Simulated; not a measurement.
# YTe, PBE: a self-consistent calculation at fixed positions

Program: an electronic-structure code (development build), plane waves with its own PAW datasets. The cell is a known structure type with other elements put in, at an estimated volume. It was generated, and needn't be a real material.

## Input

Lengths are in Å, energies in eV and positions fractional. Keys for the starting density, mixing and convergence are left out.

```yaml
crystal:
  lattice:
    - [0.0, 3.011672, 3.011672]
    - [3.011672, 0.0, 3.011672]
    - [3.011672, 3.011672, 0.0]
  atoms:
    - { symbol: "Y", position: [0.25, 0.25, 0.25] }
    - { symbol: Te, position: [0.0, 0.0, 0.0] }
kpoints:
  mp_grid: { grid: [5, 5, 5], shift: [0.0, 0.0, 0.0] }
magnetization:
  spin_polarized: false
scf:
  occupations: { method: gaussian, width: 0.0154 }
  lower_state_search: "off"
hamiltonian:
  pseudopotentials: { kind: paw }
  xc: pbe
basis:
  ecutwfc: 420
```

## Result

- Free energy: -10828.3506 eV per cell, -5414.1753 eV per atom (its zero depends on the PAW datasets)
- Energy extrapolated to zero smearing: -10828.3501 eV per cell
- Valence electrons: 27
- k-points at the start of the run: 10
- Spin: not polarised

Electrons near each atom are the smooth valence density's integral over a sphere (radii in Å: Y 1.40, Te 1.40). The spheres may overlap, only waves up to 11 Å⁻¹ are summed, and the values aren't ionic charges.

| Atom | Electrons |
|---|---|
| Y 1 | 9.38 |
| Te 2 | 14.66 |

Long-wave Fourier components of the smooth valence density, as its integral over the cell times exp(-iG·r), in electrons:

| h k l | d, Å | Re | Im |
|---|---|---|---|
| 0 0 1 | 3.478 | 10.6 | -6.17 |
| 0 1 0 | 3.478 | 10.6 | -6.17 |
| 1 0 0 | 3.478 | 10.6 | -6.17 |
| 1 1 1 | 3.478 | 10.6 | 6.17 |
| 0 1 1 | 3.012 | 4.20 | 0.00 |
| 1 0 1 | 3.012 | 4.20 | 0.00 |
| 1 1 0 | 3.012 | 4.20 | 0.00 |
| 1 2 1 | 2.130 | 9.75 | 0.00 |
| 2 1 1 | 2.130 | 9.75 | 0.00 |
| 0 1 -1 | 2.130 | 9.75 | 0.00 |
| 1 0 -1 | 2.130 | 9.75 | 0.00 |
| 1 1 2 | 2.130 | 9.75 | 0.00 |
| 1 -1 0 | 2.130 | 9.75 | 0.00 |
| 0 1 2 | 1.816 | 5.15 | 2.26 |

This state isn't known to be the ground state.
